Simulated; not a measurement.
# Co2O2Br2, PBE: a self-consistent calculation at fixed positions

Program: an electronic-structure code (development build), plane waves with its own PAW datasets. The cell is a known structure type with other elements put in, at an estimated volume. It was generated, and needn't be a real material.

## Input

Lengths are in Å, energies in eV and positions fractional. Keys for the starting density, mixing and convergence are left out.

```yaml
crystal:
  lattice:
    - [3.67012027, 0.0, 0.0]
    - [0.0, 3.37937901, 0.0]
    - [0.0, 0.0, 8.26576484]
  atoms:
    - { symbol: Co, position: [0.25, 0.75, 0.1108], spin: 3, spin_axis: [0.0, 0.0, 1.0] }
    - { symbol: Co, position: [0.75, 0.25, 0.8892], spin: -3, spin_axis: [0.0, 0.0, 1.0] }
    - { symbol: O, position: [0.25, 0.25, 0.945] }
    - { symbol: O, position: [0.75, 0.75, 0.055] }
    - { symbol: Br, position: [0.25, 0.25, 0.328] }
    - { symbol: Br, position: [0.75, 0.75, 0.672] }
kpoints:
  mp_grid: { grid: [5, 5, 2], shift: [0.0, 0.0, 0.5] }
magnetization:
  noncollinear: true
  spin_orbit: false
scf:
  occupations: { method: gaussian, width: 0.2547 }
hamiltonian:
  pseudopotentials: { kind: paw }
  xc: pbe
basis:
  ecutwfc: 420
```

## Result

- Free energy: -16951.9813 eV per cell, -2825.3302 eV per atom (its zero depends on the PAW datasets)
- Energy extrapolated to zero smearing: -16951.8717 eV per cell
- Valence electrons: 60
- k-points at the start of the run: 9
- Spin: spinor wavefunctions
- Total spin moment of the cell: about (0.0, 0.0, 0.0) μB

Electrons near each atom are the smooth valence density's integral over a sphere (radii in Å: Co 1.39, O 0.95, Br 1.40). The spheres may overlap, only waves up to 11 Å⁻¹ are summed, and the values aren't ionic charges. The spin moments are the program's own, under a smooth weight round each atom that overlaps its neighbours', so an atom can show some of a neighbour's spin and they needn't add up to the total.

| Atom | Electrons | Spin moment (x, y, z), μB |
|---|---|---|
| Co 1 | 16.91 | 0.00, 0.00, 1.35 |
| Co 2 | 16.91 | 0.00, 0.00, -1.35 |
| O 3 | 5.61 | 0.00, 0.00, -0.16 |
| O 4 | 5.61 | 0.00, 0.00, 0.16 |
| Br 5 | 6.06 | 0.00, 0.00, 0.08 |
| Br 6 | 6.06 | 0.00, 0.00, -0.08 |

Long-wave Fourier components of the smooth valence density, as its integral over the cell times exp(-iG·r), in electrons:

| h k l | d, Å | Re | Im |
|---|---|---|---|
| 0 0 1 | 8.266 | 29.8 | 0.00 |
| 0 0 2 | 4.133 | 7.91 | 0.00 |
| 1 0 1 | 3.354 | -19.6 | 0.00 |
| 1 0 -1 | 3.354 | 19.6 | 0.00 |
| 0 1 1 | 3.128 | 13.9 | 0.00 |
| 0 1 -1 | 3.128 | -13.9 | 0.00 |
| 0 0 3 | 2.755 | -2.87 | 0.00 |
| 1 0 2 | 2.744 | -14.3 | 0.00 |
| 1 0 -2 | 2.744 | 14.3 | 0.00 |
| 0 1 2 | 2.616 | 31.3 | 0.00 |
| 0 1 -2 | 2.616 | -31.3 | 0.00 |
| 1 1 0 | 2.486 | 11.2 | 0.00 |
| 1 -1 0 | 2.486 | -11.2 | 0.00 |
| 1 1 1 | 2.381 | 11.3 | 0.00 |

This state isn't known to be the ground state.
